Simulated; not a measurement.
# Sb2Mn2Eu, PBE: a self-consistent calculation at fixed positions

Program: an electronic-structure code (development build), plane waves with its own PAW datasets. The cell matches entry 1525185 of the Crystallography Open Database, at 1.013 times its volume per atom.

## Input

Lengths are in Å, energies in eV and positions fractional. Keys for the starting density, mixing and convergence are left out.

```yaml
crystal:
  lattice:
    - [4.58968872, 0.0, 0.0]
    - [-2.29484436, 3.97479095, 0.0]
    - [0.0, 0.0, 7.69300122]
  atoms:
    - { symbol: Sb, position: [0.3333, 0.6667, 0.26], spin: 0.0 }
    - { symbol: Sb, position: [0.6667, 0.3333, 0.74], spin: 0.0 }
    - { symbol: Mn, position: [0.3333, 0.6667, 0.62], spin: 4.5 }
    - { symbol: Mn, position: [0.6667, 0.3333, 0.38], spin: -4.5 }
    - { symbol: Eu, position: [0.0, 0.0, 0.0], spin: 7.0 }
kpoints:
  mp_grid: { grid: [5, 5, 3], shift: [0.0, 0.0, 0.0] }
magnetization:
  spin_polarized: true
scf:
  occupations: { method: gaussian, width: 0.0113 }
hamiltonian:
  pseudopotentials: { kind: paw }
  xc: pbe
basis:
  ecutwfc: 420
```

## Result

- Free energy: -29534.6505 eV per cell, -5906.9301 eV per atom (its zero depends on the PAW datasets)
- Energy extrapolated to zero smearing: -29534.6503 eV per cell
- Valence electrons: 77
- k-points at the start of the run: 24
- Spin: collinear
- Total spin moment of the cell: about 7.0 μB

Electrons near each atom are the smooth valence density's integral over a sphere (radii in Å: Sb 1.40, Mn 1.40, Eu 1.40). The spheres may overlap, only waves up to 11 Å⁻¹ are summed, and the values aren't ionic charges. The spin moments are the program's own, from other spheres that don't overlap.

| Atom | Electrons | Spin moment, μB |
|---|---|---|
| Sb 1 | 13.25 | -0.01 |
| Sb 2 | 13.25 | -0.02 |
| Mn 3 | 13.96 | 4.01 |
| Mn 4 | 13.97 | -3.99 |
| Eu 5 | 14.76 | 6.83 |

Long-wave Fourier components of the smooth valence density, as its integral over the cell times exp(-iG·r), in electrons:

| h k l | d, Å | Re | Im |
|---|---|---|---|
| 0 0 1 | 7.693 | -6.92 | -0.02 |
| 0 1 0 | 3.975 | -10.9 | -0.01 |
| 1 0 0 | 3.975 | -10.9 | 0.01 |
| 1 -1 0 | 3.975 | -10.9 | -0.01 |
| 0 0 2 | 3.846 | -8.01 | 0.00 |
| 0 1 1 | 3.531 | 23.9 | -0.01 |
| 0 1 -1 | 3.531 | 15.8 | 0.00 |
| 1 0 1 | 3.531 | 15.8 | 0.00 |
| 1 0 -1 | 3.531 | 23.9 | 0.01 |
| 1 -1 1 | 3.531 | 23.9 | -0.01 |
| 1 -1 -1 | 3.531 | 15.8 | 0.00 |
| 0 1 2 | 2.764 | 31.8 | 0.01 |
| 0 1 -2 | 2.764 | 1.50 | 0.00 |
| 1 0 2 | 2.764 | 1.50 | 0.00 |

This state isn't known to be the ground state.
